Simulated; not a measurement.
# Be2Li2P2, r2SCAN: a self-consistent calculation at fixed positions

Program: an electronic-structure code (development build), plane waves with its own PAW datasets. The cell is disordered. It was generated, and needn't be a real material.

## Input

Lengths are in Å, energies in eV and positions fractional. Keys for the starting density, mixing and convergence are left out.

```yaml
crystal:
  lattice:
    - [5.231052, 0.454391, 0.04516]
    - [-0.391388, 4.323174, 0.25777]
    - [0.750437, -0.195187, 3.906004]
  atoms:
    - { symbol: Be, position: [0.597266, 0.267775, 0.802181] }
    - { symbol: Be, position: [0.825163, 0.238186, 0.234875] }
    - { symbol: Li, position: [0.949332, 0.822316, 0.656881] }
    - { symbol: Li, position: [0.484553, 0.794003, 0.5023] }
    - { symbol: P, position: [0.200804, 0.321854, 0.611026] }
    - { symbol: P, position: [0.227849, 0.989147, 0.080934] }
kpoints:
  mp_grid: { grid: [4, 4, 5], shift: [0.5, 0.0, 0.5] }
magnetization:
  spin_polarized: false
scf:
  occupations: { method: gaussian, width: 0.1309 }
  lower_state_search: "off"
hamiltonian:
  pseudopotentials: { kind: paw }
  xc: r2scan
basis:
  ecutwfc: 500
```

## Result

- Free energy: -2113.7642 eV per cell, -352.2940 eV per atom (its zero depends on the PAW datasets)
- Energy extrapolated to zero smearing: -2113.7540 eV per cell
- Valence electrons: 20
- k-points at the start of the run: 40
- Spin: not polarised

Electrons near each atom are the smooth valence density's integral over a sphere (radii in Å: Be 1.31, Li 1.40, P 1.39). The spheres may overlap, only waves up to 11 Å⁻¹ are summed, and the values aren't ionic charges.

| Atom | Electrons |
|---|---|
| Be 1 | 1.73 |
| Be 2 | 1.59 |
| Li 3 | 2.90 |
| Li 4 | 2.88 |
| P 5 | 4.43 |
| P 6 | 4.53 |

Long-wave Fourier components of the smooth valence density, as the integral over the cell of the density times exp(-iG·r), in electrons:

| h k l | d, Å | Re | Im |
|---|---|---|---|
| 1 0 0 | 5.153 | 0.94 | -4.38 |
| 0 1 0 | 4.348 | 3.36 | -0.57 |
| 0 0 1 | 3.908 | -2.62 | 2.22 |
| 1 0 1 | 3.449 | 0.56 | 0.72 |
| 1 -1 0 | 3.326 | 1.39 | -0.53 |
| 1 1 0 | 3.321 | -0.55 | -1.42 |
| 0 1 -1 | 2.917 | 1.39 | -0.88 |
| 0 1 1 | 2.897 | 0.60 | -2.24 |
| 1 0 -1 | 2.861 | 0.72 | -1.35 |
| 1 -1 1 | 2.712 | -0.60 | -1.31 |
| 1 1 1 | 2.692 | -1.04 | -1.41 |
| 2 0 0 | 2.577 | 0.93 | 0.28 |
| 1 1 -1 | 2.395 | 2.97 | 0.39 |
| 1 -1 -1 | 2.385 | -0.83 | -3.42 |

This state isn't known to be the ground state.
